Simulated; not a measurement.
# Dy2Fe2S4, PBE: a self-consistent calculation at fixed positions

Program: an electronic-structure code (development build), plane waves with its own PAW datasets. The cell is a known structure type with other elements put in, then strained and with its atoms displaced. It was generated, and needn't be a real material.

## Input

Lengths are in Å, energies in eV and positions fractional. Keys for the starting density, mixing and convergence are left out.

```yaml
crystal:
  lattice:
    - [-0.004893, 5.532831, 0.003717]
    - [5.560852, -0.004893, -0.00424]
    - [2.782159, 2.760306, -5.460503]
  atoms:
    - { symbol: Dy, position: [0.002888, 0.003654, 0.996118] }
    - { symbol: Dy, position: [0.751451, 0.242085, 0.525281] }
    - { symbol: Fe, position: [0.483645, 0.517508, 0.001826] }
    - { symbol: Fe, position: [0.254579, 0.755988, 0.509947] }
    - { symbol: S, position: [0.382524, 0.384456, 0.740056] }
    - { symbol: S, position: [0.62215, 0.12901, 0.248801] }
    - { symbol: S, position: [0.877921, 0.880497, 0.758901] }
    - { symbol: S, position: [0.129698, 0.642145, 0.248805] }
kpoints:
  mp_grid: { grid: [4, 4, 4], shift: [0.5, 0.0, 0.5] }
magnetization:
  spin_polarized: false
scf:
  occupations: { method: fermi_dirac }
  lower_state_search: "off"
hamiltonian:
  pseudopotentials: { kind: paw }
  xc: pbe
basis:
  ecutwfc: 420
```

## Result

- Free energy: -33776.5030 eV per cell, -4222.0629 eV per atom (its zero depends on the PAW datasets)
- Energy extrapolated to zero smearing: -33775.7476 eV per cell
- Valence electrons: 96
- k-points at the start of the run: 32
- Spin: not polarised

Electrons near each atom are the smooth valence density's integral over a sphere (radii in Å: Dy 1.40, Fe 1.40, S 1.32). The spheres may overlap, only waves up to 11 Å⁻¹ are summed, and the values aren't ionic charges.

| Atom | Electrons |
|---|---|
| Dy 1 | 18.46 |
| Dy 2 | 18.40 |
| Fe 3 | 15.42 |
| Fe 4 | 15.48 |
| S 5 | 5.66 |
| S 6 | 5.53 |
| S 7 | 5.74 |
| S 8 | 5.61 |

Long-wave Fourier components of the smooth valence density, as its integral over the cell times exp(-iG·r), in electrons:

| h k l | d, Å | Re | Im |
|---|---|---|---|
| 0 0 1 | 5.460 | 0.28 | 3.81 |
| 0 1 1 | 4.958 | 3.56 | 4.20 |
| 0 1 0 | 4.952 | 4.14 | -0.99 |
| 1 0 0 | 4.938 | 2.06 | 0.71 |
| 1 0 1 | 4.933 | 1.23 | -3.05 |
| 1 -1 0 | 3.926 | -0.23 | 3.22 |
| 1 1 1 | 3.919 | 0.20 | 3.03 |
| 1 -1 -1 | 3.190 | 50.0 | -7.26 |
| 1 -1 1 | 3.184 | 48.9 | 11.0 |
| 1 1 2 | 3.184 | 48.5 | -17.8 |
| 1 1 0 | 3.183 | 50.8 | 10.9 |
| 0 1 2 | 3.048 | -0.69 | 1.09 |
| 0 1 -1 | 3.043 | -0.84 | 2.00 |
| 1 0 -1 | 3.043 | 3.37 | -2.90 |

This state isn't known to be the ground state.
